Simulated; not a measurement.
# Cr6Cl12, a composed functional: a self-consistent calculation at fixed positions

Program: an electronic-structure code (development build), plane waves with its own PAW datasets. The cell is a slab in vacuum. It was generated, and needn't be a real material.

## Input

Lengths are in Å, energies in eV and positions fractional. Keys for the starting density, mixing and convergence are left out.

```yaml
crystal:
  lattice:
    - [6.055944, 0.0, 0.0]
    - [0.034602, -6.742461, 0.0]
    - [0.0, 0.0, 25.86253662]
  atoms:
    - { symbol: Cr, position: [0.985772, 0.998408, 0.32951558] }
    - { symbol: Cr, position: [0.008315, 0.993073, 0.46617629] }
    - { symbol: Cr, position: [0.028957, 0.99767, 0.60200663] }
    - { symbol: Cr, position: [0.49244, 0.50346, 0.39570704] }
    - { symbol: Cr, position: [0.522253, 0.495451, 0.53655103] }
    - { symbol: Cr, position: [0.496878, 0.502854, 0.67133928] }
    - { symbol: Cl, position: [0.262139, 0.372172, 0.32866072] }
    - { symbol: Cl, position: [0.274083, 0.353421, 0.46462494] }
    - { symbol: Cl, position: [0.261759, 0.360871, 0.59951906] }
    - { symbol: Cl, position: [0.734727, 0.635896, 0.32899409] }
    - { symbol: Cl, position: [0.736574, 0.635126, 0.46631191] }
    - { symbol: Cl, position: [0.71804, 0.630162, 0.60316423] }
    - { symbol: Cl, position: [0.223964, 0.859827, 0.39889635] }
    - { symbol: Cl, position: [0.24501, 0.866989, 0.53281399] }
    - { symbol: Cl, position: [0.251805, 0.838807, 0.66948957] }
    - { symbol: Cl, position: [0.769905, 0.138848, 0.39467106] }
    - { symbol: Cl, position: [0.781739, 0.145037, 0.53066853] }
    - { symbol: Cl, position: [0.7666, 0.131116, 0.67013968] }
kpoints:
  mp_grid: { grid: [3, 3, 1], shift: [0.5, 0.5, 0.0] }
magnetization:
  spin_polarized: false
scf:
  occupations: { method: fermi_dirac }
  lower_state_search: "off"
hamiltonian:
  pseudopotentials: { kind: paw }
  xc: { exchange: r2scan, correlation: pbe }
efield:
  axis: 3
  dipole_correction: true
basis:
  ecutwfc: 500
```

## Result

- Free energy: -33298.6900 eV per cell, -1849.9272 eV per atom (its zero depends on the PAW datasets)
- Energy extrapolated to zero smearing: -33298.4890 eV per cell
- Valence electrons: 168
- k-points at the start of the run: 5
- Spin: not polarised

Electrons near each atom are the smooth valence density's integral over a sphere (radii in Å: Cr 1.40, Cl 1.28). The spheres may overlap, only waves up to 11 Å⁻¹ are summed, and the values aren't ionic charges.

| Atom | Electrons |
|---|---|
| Cr 1 | 12.71 |
| Cr 2 | 12.94 |
| Cr 3 | 12.78 |
| Cr 4 | 12.83 |
| Cr 5 | 12.94 |
| Cr 6 | 12.69 |
| Cl 7 | 6.21 |
| Cl 8 | 6.24 |
| Cl 9 | 6.24 |
| Cl 10 | 6.21 |
| Cl 11 | 6.25 |
| Cl 12 | 6.31 |
| Cl 13 | 6.27 |
| Cl 14 | 6.28 |
| Cl 15 | 6.22 |
| Cl 16 | 6.26 |
| Cl 17 | 6.26 |
| Cl 18 | 6.19 |

Long-wave Fourier components of the smooth valence density, as the integral over the cell of the density times exp(-iG·r), in electrons:

| h k l | d, Å | Re | Im |
|---|---|---|---|
| 0 0 1 | 25.863 | -125 | -0.32 |
| 0 0 2 | 12.931 | 34.8 | 0.17 |
| 0 0 3 | 8.621 | 29.1 | 0.45 |
| 0 1 0 | 6.742 | -1.08 | 1.08 |
| 0 1 1 | 6.524 | -0.07 | -4.74 |
| 0 1 -1 | 6.524 | 0.69 | 3.89 |
| 0 0 4 | 6.466 | -30.1 | -1.09 |
| 1 0 0 | 6.056 | -0.56 | -1.04 |
| 0 1 2 | 5.979 | 1.24 | 2.28 |
| 0 1 -2 | 5.979 | 1.04 | -4.03 |
| 1 0 1 | 5.896 | 1.77 | -10.8 |
| 1 0 -1 | 5.896 | -1.67 | 13.0 |
| 1 0 2 | 5.484 | -0.94 | 7.35 |
| 1 0 -2 | 5.484 | 2.84 | -8.98 |

This state isn't known to be the ground state. Spin polarisation was switched off, and a magnetic state may lie much lower.
